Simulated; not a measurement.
# Na2Lu2Cd2Te6, r2SCAN: a self-consistent calculation at fixed positions

Program: an electronic-structure code (development build), plane waves with its own PAW datasets. The cell is a slab in vacuum. It was generated, and needn't be a real material.

## Input

Lengths are in Å, energies in eV and positions fractional. Keys for the starting density, mixing and convergence are left out.

```yaml
crystal:
  lattice:
    - [4.352782, 0.0, 0.0]
    - [0.081674, -11.10652, 0.0]
    - [0.0, 0.0, 23.80097692]
  atoms:
    - { symbol: Na, position: [0.257711, 0.220997, 0.6428718] }
    - { symbol: Na, position: [0.764371, 0.726478, 0.63420851] }
    - { symbol: Lu, position: [0.230778, 0.502554, 0.46441872] }
    - { symbol: Lu, position: [0.237347, 0.975154, 0.47387621] }
    - { symbol: Cd, position: [0.652493, 0.245573, 0.49368326] }
    - { symbol: Cd, position: [0.684119, 0.733183, 0.44466257] }
    - { symbol: Te, position: [0.762383, 0.44447, 0.53850507] }
    - { symbol: Te, position: [0.652825, 0.964034, 0.38328097] }
    - { symbol: Te, position: [0.731159, 0.533587, 0.3571282] }
    - { symbol: Te, position: [0.775065, 0.029014, 0.54885856] }
    - { symbol: Te, position: [0.148367, 0.255925, 0.42267266] }
    - { symbol: Te, position: [0.240503, 0.735889, 0.50938151] }
kpoints:
  mp_grid: { grid: [4, 2, 1], shift: [0.0, 0.0, 0.0] }
magnetization:
  spin_polarized: false
scf:
  occupations: { method: fermi_dirac }
  lower_state_search: "off"
hamiltonian:
  pseudopotentials: { kind: paw }
  xc: r2scan
efield:
  axis: 3
  dipole_correction: true
basis:
  ecutwfc: 500
```

## Result

- Free energy: -90976.3941 eV per cell, -7581.3662 eV per atom (its zero depends on the PAW datasets)
- Energy extrapolated to zero smearing: -90976.3106 eV per cell
- Valence electrons: 204
- k-points at the start of the run: 6
- Spin: not polarised

Electrons near each atom are the smooth valence density's integral over a sphere (radii in Å: Na 1.40, Lu 1.40, Cd 1.40, Te 1.40). The spheres may overlap, only waves up to 11 Å⁻¹ are summed, and the values aren't ionic charges.

| Atom | Electrons |
|---|---|
| Na 1 | 8.06 |
| Na 2 | 8.08 |
| Lu 3 | 22.87 |
| Lu 4 | 22.92 |
| Cd 5 | 18.94 |
| Cd 6 | 18.86 |
| Te 7 | 14.36 |
| Te 8 | 14.12 |
| Te 9 | 13.97 |
| Te 10 | 14.28 |
| Te 11 | 14.20 |
| Te 12 | 14.43 |

Long-wave Fourier components of the smooth valence density, as its integral over the cell times exp(-iG·r), in electrons:

| h k l | d, Å | Re | Im |
|---|---|---|---|
| 0 0 1 | 23.801 | -181 | -24.5 |
| 0 0 2 | 11.900 | 124 | 40.4 |
| 0 1 0 | 11.107 | -2.77 | 2.66 |
| 0 1 1 | 10.065 | 6.49 | 3.64 |
| 0 1 -1 | 10.065 | -4.62 | -6.99 |
| 0 1 2 | 8.120 | -5.62 | -6.64 |
| 0 1 -2 | 8.120 | 10.2 | 5.53 |
| 0 0 3 | 7.934 | -66.5 | -43.9 |
| 0 1 3 | 6.456 | 4.11 | 4.91 |
| 0 1 -3 | 6.456 | -9.39 | -0.01 |
| 0 0 4 | 5.950 | 32.1 | 38.2 |
| 0 2 0 | 5.553 | 14.0 | -0.82 |
| 0 2 1 | 5.408 | -9.14 | -20.1 |
| 0 2 -1 | 5.408 | -15.4 | 17.1 |

This state isn't known to be the ground state.
